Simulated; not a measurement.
# Co2P4, PBE: a self-consistent calculation at fixed positions

Program: an electronic-structure code (development build), plane waves with its own PAW datasets. The cell is disordered. It was generated, and needn't be a real material.

## Input

Lengths are in Å, energies in eV and positions fractional. Keys for the starting density, mixing and convergence are left out.

```yaml
crystal:
  lattice:
    - [3.88146, -0.262371, 0.263933]
    - [0.520136, 4.987388, 0.209182]
    - [0.151004, -0.568972, 4.310608]
  atoms:
    - { symbol: Co, position: [0.947037, 0.479295, 0.634835] }
    - { symbol: Co, position: [0.448126, 0.846666, 0.769825] }
    - { symbol: P, position: [0.76649, 0.179871, 0.06955] }
    - { symbol: P, position: [0.255437, 0.45164, 0.101277] }
    - { symbol: P, position: [0.243188, 0.032084, 0.309116] }
    - { symbol: P, position: [0.754891, 0.737952, 0.217258] }
kpoints:
  mp_grid: { grid: [5, 4, 4], shift: [0.5, 0.5, 0.5] }
magnetization:
  spin_polarized: false
scf:
  occupations: { method: fermi_dirac }
  lower_state_search: "off"
hamiltonian:
  pseudopotentials: { kind: paw }
  xc: pbe
basis:
  ecutwfc: 420
```

## Result

- Free energy: -13271.6588 eV per cell, -2211.9431 eV per atom (its zero depends on the PAW datasets)
- Energy extrapolated to zero smearing: -13271.5540 eV per cell
- Valence electrons: 54
- k-points at the start of the run: 40
- Spin: not polarised

Electrons near each atom are the smooth valence density's integral over a sphere (radii in Å: Co 1.39, P 1.39). The spheres may overlap, only waves up to 11 Å⁻¹ are summed, and the values aren't ionic charges.

| Atom | Electrons |
|---|---|
| Co 1 | 16.53 |
| Co 2 | 16.63 |
| P 3 | 4.94 |
| P 4 | 4.91 |
| P 5 | 4.90 |
| P 6 | 4.91 |

Long-wave Fourier components of the smooth valence density, as its integral over the cell times exp(-iG·r), in electrons:

| h k l | d, Å | Re | Im |
|---|---|---|---|
| 0 1 0 | 4.995 | -5.06 | 9.05 |
| 0 0 1 | 4.306 | -3.20 | 16.6 |
| 1 0 0 | 3.871 | 0.32 | 0.08 |
| 0 1 -1 | 3.417 | 17.2 | 4.14 |
| 1 1 0 | 3.135 | -16.0 | -17.5 |
| 0 1 1 | 3.125 | -0.86 | -2.18 |
| 1 0 1 | 3.058 | -8.67 | -5.17 |
| 1 -1 0 | 2.989 | -21.2 | 5.64 |
| 1 0 -1 | 2.728 | -9.50 | 0.74 |
| 1 -1 1 | 2.638 | 0.44 | -14.9 |
| 1 1 1 | 2.579 | 21.6 | -6.29 |
| 0 2 0 | 2.497 | 7.12 | 12.7 |
| 1 1 -1 | 2.492 | -7.47 | 13.2 |
| 1 -1 -1 | 2.307 | 10.5 | 20.6 |

This state isn't known to be the ground state.
